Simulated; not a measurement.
# Te2Tm2, a composed functional: a self-consistent calculation at fixed positions

Program: an electronic-structure code (development build), plane waves with its own PAW datasets. The cell is strained, with displaced atoms. It was generated, and needn't be a real material.

## Input

Lengths are in Å, energies in eV and positions fractional. Keys for the starting density, mixing and convergence are left out.

```yaml
crystal:
  lattice:
    - [-6.10773, 2.928799, 3.105376]
    - [3.074601, -0.03579, 3.182639]
    - [3.110554, 3.11392, -0.071743]
  atoms:
    - { symbol: Te, position: [0.242592, 0.761386, 0.737205] }
    - { symbol: Te, position: [0.761098, 0.235365, 0.249427] }
    - { symbol: Tm, position: [0.00948, 0.02322, 0.018683] }
    - { symbol: Tm, position: [0.51949, 0.507789, 0.516654] }
kpoints:
  mp_grid: { grid: [3, 5, 5], shift: [0.5, 0.0, 0.0] }
magnetization:
  spin_polarized: false
scf:
  occupations: { method: gaussian, width: 0.0191 }
  lower_state_search: "off"
hamiltonian:
  pseudopotentials: { kind: paw }
  xc: { exchange: pbe, correlation: pbe }
basis:
  ecutwfc: 420
```

## Result

- Free energy: -39788.2547 eV per cell, -9947.0637 eV per atom (its zero depends on the PAW datasets)
- Energy extrapolated to zero smearing: -39788.2478 eV per cell
- Valence electrons: 78
- k-points at the start of the run: 38
- Spin: not polarised

Electrons near each atom are the smooth valence density's integral over a sphere (radii in Å: Te 1.40, Tm 1.40). The spheres may overlap, only waves up to 11 Å⁻¹ are summed, and the values aren't ionic charges.

| Atom | Electrons |
|---|---|
| Te 1 | 14.29 |
| Te 2 | 14.30 |
| Tm 3 | 20.93 |
| Tm 4 | 20.86 |

Long-wave Fourier components of the smooth valence density, as the integral over the cell of the density times exp(-iG·r), in electrons:

| h k l | d, Å | Re | Im |
|---|---|---|---|
| 1 0 0 | 7.007 | 1.80 | 1.29 |
| 0 1 0 | 3.853 | 1.71 | -1.71 |
| 0 0 1 | 3.790 | -0.88 | -0.26 |
| 1 -1 -1 | 3.728 | -2.61 | 3.17 |
| 1 0 -1 | 3.674 | 12.9 | 1.90 |
| 1 -1 0 | 3.616 | 13.0 | 0.70 |
| 0 1 1 | 3.564 | 12.1 | -8.30 |
| 2 0 0 | 3.504 | 12.4 | -5.72 |
| 1 1 0 | 3.179 | 51.9 | -6.15 |
| 1 0 1 | 3.073 | 50.5 | -5.84 |
| 2 -1 -1 | 3.072 | 50.7 | -0.59 |
| 2 0 -1 | 2.895 | -1.26 | 2.25 |
| 1 1 1 | 2.815 | -0.46 | -0.70 |
| 2 -1 0 | 2.813 | -3.22 | 3.51 |

This state isn't known to be the ground state. Spin polarisation was switched off, and a magnetic state may lie much lower.
